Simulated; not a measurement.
# Rb4Mn2Na2O8, r2SCAN: a self-consistent calculation at fixed positions

Program: an electronic-structure code (development build), plane waves with its own PAW datasets. The cell is disordered. It was generated, and needn't be a real material.

## Input

Lengths are in Å, energies in eV and positions fractional. Keys for the starting density, mixing and convergence are left out.

```yaml
crystal:
  lattice:
    - [7.039996, 0.17787, -0.147857]
    - [-0.909286, 6.151732, 0.994666]
    - [-1.375651, 0.190694, 6.613459]
  atoms:
    - { symbol: Rb, position: [0.006181, 0.147745, 0.264408] }
    - { symbol: Rb, position: [0.528927, 0.979344, 0.026042] }
    - { symbol: Rb, position: [0.011856, 0.706138, 0.036663] }
    - { symbol: Rb, position: [0.716207, 0.210997, 0.590053] }
    - { symbol: Mn, position: [0.144616, 0.095446, 0.732066] }
    - { symbol: Mn, position: [0.616314, 0.746043, 0.471499] }
    - { symbol: Na, position: [0.202928, 0.730044, 0.567893] }
    - { symbol: Na, position: [0.59565, 0.464663, 0.124415] }
    - { symbol: O, position: [0.184294, 0.338313, 0.963679] }
    - { symbol: O, position: [0.320323, 0.950417, 0.301421] }
    - { symbol: O, position: [0.939934, 0.356784, 0.889215] }
    - { symbol: O, position: [0.909242, 0.875523, 0.609106] }
    - { symbol: O, position: [0.363006, 0.255626, 0.407323] }
    - { symbol: O, position: [0.888238, 0.604176, 0.583233] }
    - { symbol: O, position: [0.696692, 0.552189, 0.771016] }
    - { symbol: O, position: [0.484393, 0.672433, 0.808845] }
kpoints:
  mp_grid: { grid: [3, 3, 3], shift: [0.5, 0.0, 0.0] }
magnetization:
  spin_polarized: false
scf:
  occupations: { method: cold, width: 0.0616 }
  lower_state_search: "off"
hamiltonian:
  pseudopotentials: { kind: paw }
  xc: r2scan
basis:
  ecutwfc: 500
```

## Result

- Free energy: -28422.0948 eV per cell, -1776.3809 eV per atom (its zero depends on the PAW datasets)
- Energy extrapolated to zero smearing: -28422.0938 eV per cell
- Valence electrons: 132
- k-points at the start of the run: 14
- Spin: not polarised

Electrons near each atom are the smooth valence density's integral over a sphere (radii in Å: Rb 1.40, Mn 1.40, Na 1.40, O 0.95). The spheres may overlap, only waves up to 11 Å⁻¹ are summed, and the values aren't ionic charges.

| Atom | Electrons |
|---|---|
| Rb 1 | 7.60 |
| Rb 2 | 7.55 |
| Rb 3 | 7.52 |
| Rb 4 | 7.60 |
| Mn 5 | 13.92 |
| Mn 6 | 14.07 |
| Na 7 | 8.45 |
| Na 8 | 8.26 |
| O 9 | 5.42 |
| O 10 | 5.44 |
| O 11 | 5.48 |
| O 12 | 5.53 |
| O 13 | 5.37 |
| O 14 | 5.45 |
| O 15 | 5.40 |
| O 16 | 5.46 |

Long-wave Fourier components of the smooth valence density, as its integral over the cell times exp(-iG·r), in electrons:

| h k l | d, Å | Re | Im |
|---|---|---|---|
| 1 0 0 | 6.844 | 2.69 | 1.55 |
| 0 0 1 | 6.467 | -12.4 | 16.3 |
| 0 1 0 | 6.136 | 3.30 | 8.25 |
| 1 0 -1 | 5.265 | 4.45 | -18.8 |
| 0 1 1 | 4.946 | -13.4 | -18.1 |
| 1 -1 0 | 4.761 | 16.4 | -6.16 |
| 1 -1 -1 | 4.506 | -7.02 | -2.96 |
| 1 1 0 | 4.398 | -4.18 | -28.3 |
| 1 0 1 | 4.285 | 1.51 | 8.50 |
| 0 1 -1 | 4.080 | -6.91 | -12.0 |
| 1 1 1 | 3.646 | 5.69 | 1.22 |
| 1 1 -1 | 3.627 | -10.7 | -3.36 |
| 2 0 0 | 3.422 | 5.14 | -21.6 |
| 1 -1 1 | 3.394 | -6.08 | 6.01 |

This state isn't known to be the ground state.
